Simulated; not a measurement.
# P2Eu2Au2, PBE: a self-consistent calculation at fixed positions

Program: an electronic-structure code (development build), plane waves with its own PAW datasets. The cell is strained, with displaced atoms. It was generated, and needn't be a real material.

## Input

Lengths are in Å, energies in eV and positions fractional. Keys for the starting density, mixing and convergence are left out.

```yaml
crystal:
  lattice:
    - [4.449351, 0.056849, 0.046638]
    - [-2.175442, 3.562701, -0.017372]
    - [0.089297, 0.013148, 8.3002]
  atoms:
    - { symbol: P, position: [0.317584, 0.681336, 0.25967] }
    - { symbol: P, position: [0.659025, 0.349115, 0.755099] }
    - { symbol: Eu, position: [0.005845, 0.99535, 0.97734] }
    - { symbol: Eu, position: [0.008549, 0.012157, 0.475364] }
    - { symbol: Au, position: [0.31502, 0.7044, 0.770929] }
    - { symbol: Au, position: [0.699649, 0.35115, 0.252598] }
kpoints:
  mp_grid: { grid: [5, 5, 2], shift: [0.5, 0.5, 0.0] }
magnetization:
  spin_polarized: false
scf:
  occupations: { method: fermi_dirac }
  lower_state_search: "off"
hamiltonian:
  pseudopotentials: { kind: paw }
  xc: pbe
basis:
  ecutwfc: 420
```

## Result

- Free energy: -45334.7449 eV per cell, -7555.7908 eV per atom (its zero depends on the PAW datasets)
- Energy extrapolated to zero smearing: -45333.8758 eV per cell
- Valence electrons: 82
- k-points at the start of the run: 26
- Spin: not polarised

Electrons near each atom are the smooth valence density's integral over a sphere (radii in Å: P 1.39, Eu 1.40, Au 1.40). The spheres may overlap, only waves up to 11 Å⁻¹ are summed, and the values aren't ionic charges.

| Atom | Electrons |
|---|---|
| P 1 | 4.70 |
| P 2 | 4.69 |
| Eu 3 | 14.77 |
| Eu 4 | 14.74 |
| Au 5 | 18.08 |
| Au 6 | 18.06 |

Long-wave Fourier components of the smooth valence density, as its integral over the cell times exp(-iG·r), in electrons:

| h k l | d, Å | Re | Im |
|---|---|---|---|
| 0 0 1 | 8.299 | 1.95 | -0.33 |
| 0 0 2 | 4.149 | -11.2 | 12.1 |
| 1 0 0 | 3.826 | 10.7 | -0.80 |
| 1 -1 0 | 3.737 | 1.50 | -3.39 |
| 0 1 0 | 3.590 | 7.86 | 1.82 |
| 1 0 1 | 3.501 | 19.8 | -2.97 |
| 1 0 -1 | 3.449 | -20.7 | 0.12 |
| 1 -1 1 | 3.428 | -15.9 | -1.67 |
| 1 -1 -1 | 3.387 | 13.6 | 1.98 |
| 0 1 1 | 3.299 | -18.9 | 6.18 |
| 0 1 -1 | 3.292 | 18.4 | -0.80 |
| 1 0 2 | 2.841 | 29.3 | 2.60 |
| 1 -1 2 | 2.800 | 31.7 | 4.78 |
| 1 0 -2 | 2.786 | 23.5 | -5.30 |

This state isn't known to be the ground state.
